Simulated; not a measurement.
# Ta2O5, a composed functional: a self-consistent calculation at fixed positions

Program: an electronic-structure code (development build), plane waves with its own PAW datasets. The cell matches entry 2102124 of the Crystallography Open Database, at 1.000 times its volume per atom.

## Input

Lengths are in Å, energies in eV and positions fractional. Keys for the starting density, mixing and convergence are left out.

```yaml
crystal:
  lattice:
    - [2.6126, 2.34955, 0.0]
    - [2.6126, -2.34955, 0.0]
    - [1.82822, 0.0, -5.56057]
  atoms:
    - { symbol: Ta, position: [0.2172, 0.2172, 0.7304] }
    - { symbol: Ta, position: [0.7828, 0.7828, 0.2696] }
    - { symbol: O, position: [0.353, 0.025, 0.066] }
    - { symbol: O, position: [0.975, 0.647, 0.934] }
    - { symbol: O, position: [0.771, 0.409, 0.677] }
    - { symbol: O, position: [0.591, 0.229, 0.323] }
    - { symbol: O, position: [0.201, 0.799, 0.5] }
kpoints:
  mp_grid: { grid: [3, 3, 2], shift: [0, 0, 0] }
magnetization:
  spin_polarized: false
scf:
  occupations: { method: gaussian, width: 0.0527 }
hamiltonian:
  pseudopotentials: { kind: paw }
  xc:
    exchange: pbe
    correlation: pbe
    exx: { coeff: 0.377, omega: 0.184 }
basis:
  ecutwfc: 420
```

## Result

The hybrid ran on the mesh above. Its free energy and density were then corrected to a 5×5×3 mesh, by adding the change that a PBE run showed between the two meshes.

- Free energy: -22703.0589 eV per cell, -3243.2941 eV per atom (its zero depends on the PAW datasets)
- Valence electrons: 56
- k-points at the start of the run: 8
- Spin: not polarised

Electrons near each atom are the smooth valence density's integral over a sphere (radii in Å: Ta 1.40, O 0.95). The spheres may overlap, only waves up to 11 Å⁻¹ are summed, and the values aren't ionic charges.

| Atom | Electrons |
|---|---|
| Ta 1 | 11.89 |
| Ta 2 | 11.89 |
| O 3 | 5.82 |
| O 4 | 5.82 |
| O 5 | 6.07 |
| O 6 | 6.07 |
| O 7 | 5.87 |

Long-wave Fourier components of the smooth valence density, as its integral over the cell times exp(-iG·r), in electrons:

| h k l | d, Å | Re | Im |
|---|---|---|---|
| 0 0 1 | 5.561 | -2.63 | 0.00 |
| 0 1 0 | 3.413 | 2.85 | 0.33 |
| 1 0 0 | 3.413 | 2.85 | -0.33 |
| 0 1 1 | 3.235 | 10.9 | -5.69 |
| 1 0 1 | 3.235 | 10.9 | 5.69 |
| 0 0 2 | 2.780 | -6.28 | 0.00 |
| 0 1 -1 | 2.665 | -6.22 | 7.77 |
| 1 0 -1 | 2.665 | -6.22 | -7.77 |
| 1 1 1 | 2.587 | -1.39 | 0.00 |
| 1 1 0 | 2.482 | -7.40 | 0.00 |
| 0 1 2 | 2.425 | -1.88 | 7.64 |
| 1 0 2 | 2.425 | -1.88 | -7.64 |
| 1 -1 0 | 2.350 | -2.23 | -14.5 |
| 1 1 2 | 2.229 | -3.77 | 0.00 |

This state isn't known to be the ground state.
